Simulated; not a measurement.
# CrBa, a composed functional: a self-consistent calculation at fixed positions

Program: an electronic-structure code (development build), plane waves with its own PAW datasets. The cell is a known structure type with other elements put in, at an estimated volume. It was generated, and needn't be a real material.

## Input

Lengths are in Å, energies in eV and positions fractional. Keys for the starting density, mixing and convergence are left out.

```yaml
crystal:
  lattice:
    - [0.0, 2.78885772, 2.78885772]
    - [2.78885772, 0.0, 2.78885772]
    - [2.78885772, 2.78885772, 0.0]
  atoms:
    - { symbol: Cr, position: [0.0, 0.0, 0.0], spin: 3.0 }
    - { symbol: Ba, position: [0.5, 0.5, 0.5], spin: 0.0 }
kpoints:
  mp_grid: { grid: [3, 3, 3], shift: [0, 0, 0] }
magnetization:
  spin_polarized: true
scf:
  occupations: { method: fermi_dirac }
hamiltonian:
  pseudopotentials: { kind: paw }
  xc:
    exchange: pbe
    correlation: pbe
    exx: { coeff: 0.145, omega: 0.306 }
basis:
  ecutwfc: 420
```

## Result

The hybrid ran on the mesh above. Its free energy and density were then corrected to a 6×6×6 mesh, by adding the change that a PBE run showed between the two meshes.

- Free energy: -9325.5081 eV per cell, -4662.7541 eV per atom (its zero depends on the PAW datasets)
- Valence electrons: 24
- k-points at the start of the run: 4
- Spin: collinear
- Total spin moment of the cell: about 3.9 μB

Electrons near each atom are the smooth valence density's integral over a sphere (radii in Å: Cr 1.40, Ba 1.40). The spheres may overlap, only waves up to 11 Å⁻¹ are summed, and the values aren't ionic charges. The spin moments are the program's own, from other spheres that don't overlap.

| Atom | Electrons | Spin moment, μB |
|---|---|---|
| Cr 1 | 13.41 | 3.68 |
| Ba 2 | 7.74 | 0.05 |

Long-wave Fourier components of the smooth valence density, as its integral over the cell times exp(-iG·r), in electrons:

| h k l | d, Å | Re | Im |
|---|---|---|---|
| 0 0 1 | 3.220 | 6.02 | 0.00 |
| 0 1 0 | 3.220 | 6.02 | 0.00 |
| 1 0 0 | 3.220 | 6.02 | 0.00 |
| 1 1 1 | 3.220 | 6.02 | 0.00 |
| 0 1 1 | 2.789 | 11.8 | 0.00 |
| 1 0 1 | 2.789 | 11.8 | 0.00 |
| 1 1 0 | 2.789 | 11.8 | 0.00 |
| 0 1 -1 | 1.972 | 7.47 | 0.00 |
| 1 0 -1 | 1.972 | 7.47 | 0.00 |
| 1 1 2 | 1.972 | 7.47 | 0.00 |
| 1 2 1 | 1.972 | 7.47 | 0.00 |
| 1 -1 0 | 1.972 | 7.47 | 0.00 |
| 2 1 1 | 1.972 | 7.47 | 0.00 |
| 0 1 2 | 1.682 | 5.31 | 0.00 |

This state isn't known to be the ground state.
